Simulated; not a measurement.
# SnTiPt, PBE: a self-consistent calculation at fixed positions

Program: an electronic-structure code (development build), plane waves with its own PAW datasets. The cell is strained, with displaced atoms. It was generated, and needn't be a real material.

## Input

Lengths are in Å, energies in eV and positions fractional. Keys for the starting density, mixing and convergence are left out.

```yaml
crystal:
  lattice:
    - [-0.038332, 2.89268, 2.983581]
    - [3.045445, -0.092994, 3.038243]
    - [3.036731, 2.938629, -0.08428]
  atoms:
    - { symbol: Sn, position: [0.468453, 0.517067, 0.505243] }
    - { symbol: Ti, position: [0.997282, 0.033993, 0.965208] }
    - { symbol: Pt, position: [0.229311, 0.252659, 0.277185] }
kpoints:
  mp_grid: { grid: [5, 5, 5], shift: [0.5, 0.5, 0.5] }
magnetization:
  spin_polarized: false
scf:
  occupations: { method: fermi_dirac }
  lower_state_search: "off"
hamiltonian:
  pseudopotentials: { kind: paw }
  xc: pbe
basis:
  ecutwfc: 420
```

## Result

- Free energy: -21048.8197 eV per cell, -7016.2732 eV per atom (its zero depends on the PAW datasets)
- Energy extrapolated to zero smearing: -21048.8188 eV per cell
- Valence electrons: 44
- k-points at the start of the run: 63
- Spin: not polarised

Electrons near each atom are the smooth valence density's integral over a sphere (radii in Å: Sn 1.40, Ti 1.40, Pt 1.40). The spheres may overlap, only waves up to 11 Å⁻¹ are summed, and the values aren't ionic charges.

| Atom | Electrons |
|---|---|
| Sn 1 | 12.65 |
| Ti 2 | 11.05 |
| Pt 3 | 17.46 |

Long-wave Fourier components of the smooth valence density, as the integral over the cell of the density times exp(-iG·r), in electrons:

| h k l | d, Å | Re | Im |
|---|---|---|---|
| 0 1 0 | 3.553 | -1.43 | -13.2 |
| 0 0 1 | 3.538 | -3.44 | -10.1 |
| 1 0 0 | 3.466 | 0.70 | -13.8 |
| 1 1 1 | 3.408 | -0.33 | 11.7 |
| 0 1 1 | 3.060 | 4.75 | 0.95 |
| 1 1 0 | 3.050 | 4.51 | -1.96 |
| 1 0 1 | 2.959 | 4.23 | 3.46 |
| 0 1 -1 | 2.175 | 17.8 | -1.54 |
| 1 0 -1 | 2.171 | 17.7 | 2.41 |
| 1 2 1 | 2.149 | 18.0 | -1.82 |
| 1 -1 0 | 2.144 | 17.6 | 3.96 |
| 1 1 2 | 2.111 | 17.3 | -0.21 |
| 2 1 1 | 2.077 | 17.0 | 2.07 |
| 1 1 -1 | 1.861 | 0.88 | -7.56 |

This state isn't known to be the ground state.
